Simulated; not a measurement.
# Sb2Cl2Ba3, PBE: a self-consistent calculation at fixed positions

Program: an electronic-structure code (development build), plane waves with its own PAW datasets. The cell is a crystal's, with a point defect. It was generated, and needn't be a real material.

## Input

Lengths are in Å, energies in eV and positions fractional. Keys for the starting density, mixing and convergence are left out.

```yaml
crystal:
  lattice:
    - [7.171319, 4.099193, -0.047466]
    - [-2.428074, 4.164378, -0.009379]
    - [-2.440386, 1.363311, 7.813111]
  atoms:
    - { symbol: Sb, position: [0.272946, 0.247632, 0.490433] }
    - { symbol: Sb, position: [0.761801, 0.773244, 0.494963] }
    - { symbol: Cl, position: [0.988653, 0.960261, 0.024725] }
    - { symbol: Cl, position: [0.500032, 0.504896, 0.004811] }
    - { symbol: Ba, position: [0.138236, 0.599827, 0.76057] }
    - { symbol: Ba, position: [0.643102, 0.163798, 0.731607] }
    - { symbol: Ba, position: [0.871267, 0.370666, 0.276037] }
kpoints:
  mp_grid: { grid: [3, 4, 3], shift: [0.5, 0.0, 0.0] }
magnetization:
  spin_polarized: false
scf:
  occupations: { method: fermi_dirac }
  lower_state_search: "off"
hamiltonian:
  pseudopotentials: { kind: paw }
  xc: pbe
basis:
  ecutwfc: 420
```

## Result

- Free energy: -32985.4328 eV per cell, -4712.2047 eV per atom (its zero depends on the PAW datasets)
- Energy extrapolated to zero smearing: -32985.3163 eV per cell
- Valence electrons: 74
- k-points at the start of the run: 19
- Spin: not polarised

Electrons near each atom are the smooth valence density's integral over a sphere (radii in Å: Sb 1.40, Cl 1.28, Ba 1.40). The spheres may overlap, only waves up to 11 Å⁻¹ are summed, and the values aren't ionic charges.

| Atom | Electrons |
|---|---|
| Sb 1 | 13.03 |
| Sb 2 | 13.22 |
| Cl 3 | 6.19 |
| Cl 4 | 6.17 |
| Ba 5 | 7.32 |
| Ba 6 | 7.37 |
| Ba 7 | 7.38 |

Long-wave Fourier components of the smooth valence density, as its integral over the cell times exp(-iG·r), in electrons:

| h k l | d, Å | Re | Im |
|---|---|---|---|
| 1 0 0 | 8.118 | 4.83 | 6.77 |
| 0 0 1 | 7.809 | -16.7 | 5.66 |
| 1 0 -1 | 6.232 | -4.07 | 3.79 |
| 1 0 1 | 5.171 | 4.80 | -6.47 |
| 0 1 0 | 4.611 | -4.02 | -4.51 |
| 0 1 1 | 4.601 | -4.86 | 4.67 |
| 1 -1 -1 | 4.116 | -10.3 | 7.36 |
| 1 1 0 | 4.091 | -10.4 | 10.1 |
| 2 0 0 | 4.059 | -14.0 | 0.59 |
| 1 -1 0 | 3.933 | 16.0 | -1.10 |
| 2 0 -1 | 3.909 | 15.5 | -2.88 |
| 0 0 2 | 3.905 | 15.9 | 1.21 |
| 1 1 1 | 3.898 | 15.9 | -0.56 |
| 1 0 -2 | 3.804 | -5.12 | -3.79 |

This state isn't known to be the ground state.
